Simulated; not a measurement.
# CuO2Ca2Br2La2Se6Yb2, PBE: a self-consistent calculation at fixed positions

Program: an electronic-structure code (development build), plane waves with its own PAW datasets. The cell is a stack of two films. It was generated, and needn't be a real material.

## Input

Lengths are in Å, energies in eV and positions fractional. Keys for the starting density, mixing and convergence are left out.

```yaml
crystal:
  lattice:
    - [3.981486, -0.097348, 0.11197]
    - [1.202303, -9.74008, -0.261073]
    - [0.32302, 0.351642, 11.3198]
  atoms:
    - { symbol: Cu, position: [0.234418, 0.150193, 0.091759], spin: 1.0 }
    - { symbol: O, position: [0.156172, 0.210413, 0.240245] }
    - { symbol: O, position: [0.736735, 0.151955, 0.08548] }
    - { symbol: Ca, position: [0.802388, 0.047169, 0.268168] }
    - { symbol: Ca, position: [0.621686, 0.396109, 0.219249] }
    - { symbol: Br, position: [0.035643, 0.476786, 0.029656] }
    - { symbol: Br, position: [0.398044, 0.810581, 0.125849] }
    - { symbol: La, position: [0.003693, 0.580672, 0.710791] }
    - { symbol: La, position: [0.565031, 0.067503, 0.70599] }
    - { symbol: Se, position: [0.539, 0.568952, 0.923669] }
    - { symbol: Se, position: [0.009047, 0.058629, 0.502614] }
    - { symbol: Yb, position: [0.109408, 0.810778, 0.411337], spin: -1.0 }
    - { symbol: Yb, position: [0.068756, 0.314835, 0.397723], spin: 1.0 }
    - { symbol: Se, position: [0.549338, 0.747908, 0.572802] }
    - { symbol: Se, position: [0.056469, 0.23969, 0.839959] }
    - { symbol: Se, position: [0.044127, 0.866445, 0.836475] }
    - { symbol: Se, position: [0.537895, 0.36877, 0.581309] }
kpoints:
  mp_grid: { grid: [5, 2, 2], shift: [0.0, 0.0, 0.5] }
magnetization:
  spin_polarized: true
scf:
  occupations: { method: cold, width: 0.0448 }
hamiltonian:
  pseudopotentials: { kind: paw }
  xc: pbe
total_charge: -2
basis:
  ecutwfc: 420
```

## Result

- Free energy: -89859.9676 eV per cell, -5285.8804 eV per atom (its zero depends on the PAW datasets)
- Energy extrapolated to zero smearing: -89859.9664 eV per cell
- Valence electrons: 233
- k-points at the start of the run: 10
- Spin: collinear

Electrons near each atom are the smooth valence density's integral over a sphere (radii in Å: Cu 1.40, O 0.95, Ca 1.40, Br 1.40, La 1.40, Se 1.40, Yb 1.40). The spheres may overlap, only waves up to 11 Å⁻¹ are summed, and the values aren't ionic charges. The spin moments are the program's own, from other spheres that don't overlap.

| Atom | Electrons | Spin moment, μB |
|---|---|---|
| Cu 1 | 19.12 | 0.00 |
| O 2 | 5.80 | 0.00 |
| O 3 | 5.59 | 0.00 |
| Ca 4 | 8.59 | 0.00 |
| Ca 5 | 8.51 | -0.05 |
| Br 6 | 6.23 | 0.05 |
| Br 7 | 6.01 | -0.01 |
| La 8 | 8.24 | 0.01 |
| La 9 | 8.28 | 0.00 |
| Se 10 | 15.07 | 0.12 |
| Se 11 | 15.30 | -0.01 |
| Yb 12 | 22.26 | -0.01 |
| Yb 13 | 22.42 | -0.01 |
| Se 14 | 15.19 | -0.01 |
| Se 15 | 15.04 | 0.00 |
| Se 16 | 14.94 | 0.03 |
| Se 17 | 15.10 | -0.01 |

Long-wave Fourier components of the smooth valence density, as its integral over the cell times exp(-iG·r), in electrons:

| h k l | d, Å | Re | Im |
|---|---|---|---|
| 0 0 1 | 11.290 | -23.3 | -1.76 |
| 0 1 0 | 9.693 | 14.1 | -26.7 |
| 0 1 -1 | 7.594 | 16.7 | 0.81 |
| 0 1 1 | 7.136 | -28.8 | -21.9 |
| 0 0 2 | 5.645 | 21.2 | 14.3 |
| 0 1 -2 | 5.017 | 7.08 | 11.6 |
| 0 2 0 | 4.847 | -33.5 | 7.20 |
| 0 1 2 | 4.750 | -16.6 | 5.18 |
| 0 2 -1 | 4.559 | 12.7 | -48.9 |
| 0 2 1 | 4.356 | 24.8 | -27.3 |
| 1 0 0 | 3.933 | 34.3 | -23.5 |
| 1 1 0 | 3.851 | 25.1 | -29.8 |
| 0 2 -2 | 3.797 | 27.1 | 11.7 |
| 1 0 1 | 3.791 | -25.6 | -15.4 |

This state isn't known to be the ground state.
